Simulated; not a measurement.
# Bi2Na6, r2SCAN: a self-consistent calculation at fixed positions

Program: an electronic-structure code (development build), plane waves with its own PAW datasets. The cell is strained, with displaced atoms. It was generated, and needn't be a real material.

## Input

Lengths are in Å, energies in eV and positions fractional. Keys for the starting density, mixing and convergence are left out.

```yaml
crystal:
  lattice:
    - [5.436472, -0.097073, -0.064854]
    - [-2.802304, 4.857801, 0.006542]
    - [-0.114935, -0.052971, 10.066499]
  atoms:
    - { symbol: Bi, position: [0.335757, 0.626094, 0.243358] }
    - { symbol: Bi, position: [0.704339, 0.358721, 0.758142] }
    - { symbol: Na, position: [0.002884, 0.020449, 0.276722] }
    - { symbol: Na, position: [0.018178, 0.018752, 0.725828] }
    - { symbol: Na, position: [0.296874, 0.659648, 0.585686] }
    - { symbol: Na, position: [0.661433, 0.347498, 0.100885] }
    - { symbol: Na, position: [0.375979, 0.682272, 0.929763] }
    - { symbol: Na, position: [0.690325, 0.369429, 0.431474] }
kpoints:
  mp_grid: { grid: [4, 4, 2], shift: [0.0, 0.0, 0.0] }
magnetization:
  spin_polarized: false
scf:
  occupations: { method: fermi_dirac }
  lower_state_search: "off"
hamiltonian:
  pseudopotentials: { kind: paw }
  xc: r2scan
basis:
  ecutwfc: 500
```

## Result

- Free energy: -33757.4838 eV per cell, -4219.6855 eV per atom (its zero depends on the PAW datasets)
- Energy extrapolated to zero smearing: -33757.4722 eV per cell
- Valence electrons: 84
- k-points at the start of the run: 20
- Spin: not polarised

Electrons near each atom are the smooth valence density's integral over a sphere (radii in Å: Bi 1.40, Na 1.40). The spheres may overlap, only waves up to 11 Å⁻¹ are summed, and the values aren't ionic charges.

| Atom | Electrons |
|---|---|
| Bi 1 | 12.94 |
| Bi 2 | 12.92 |
| Na 3 | 8.27 |
| Na 4 | 8.25 |
| Na 5 | 8.21 |
| Na 6 | 8.20 |
| Na 7 | 8.19 |
| Na 8 | 8.21 |

Long-wave Fourier components of the smooth valence density, as the integral over the cell of the density times exp(-iG·r), in electrons:

| h k l | d, Å | Re | Im |
|---|---|---|---|
| 0 0 1 | 10.064 | -1.91 | -0.58 |
| 0 0 2 | 5.032 | -22.6 | -1.92 |
| 0 1 0 | 4.807 | -17.3 | -1.07 |
| 1 -1 0 | 4.803 | -8.17 | 1.60 |
| 1 0 0 | 4.660 | -8.39 | 1.06 |
| 1 -1 -1 | 4.361 | -7.99 | 5.81 |
| 0 1 -1 | 4.357 | -5.31 | -1.15 |
| 0 1 1 | 4.319 | 2.90 | 3.09 |
| 1 -1 1 | 4.309 | 7.14 | -1.99 |
| 1 0 -1 | 4.270 | 0.06 | -2.11 |
| 1 0 1 | 4.187 | -12.5 | 2.99 |
| 1 -1 -2 | 3.501 | -11.9 | -3.77 |
| 0 1 -2 | 3.495 | -9.01 | 2.54 |
| 1 0 -2 | 3.464 | -9.88 | -0.17 |

This state isn't known to be the ground state.
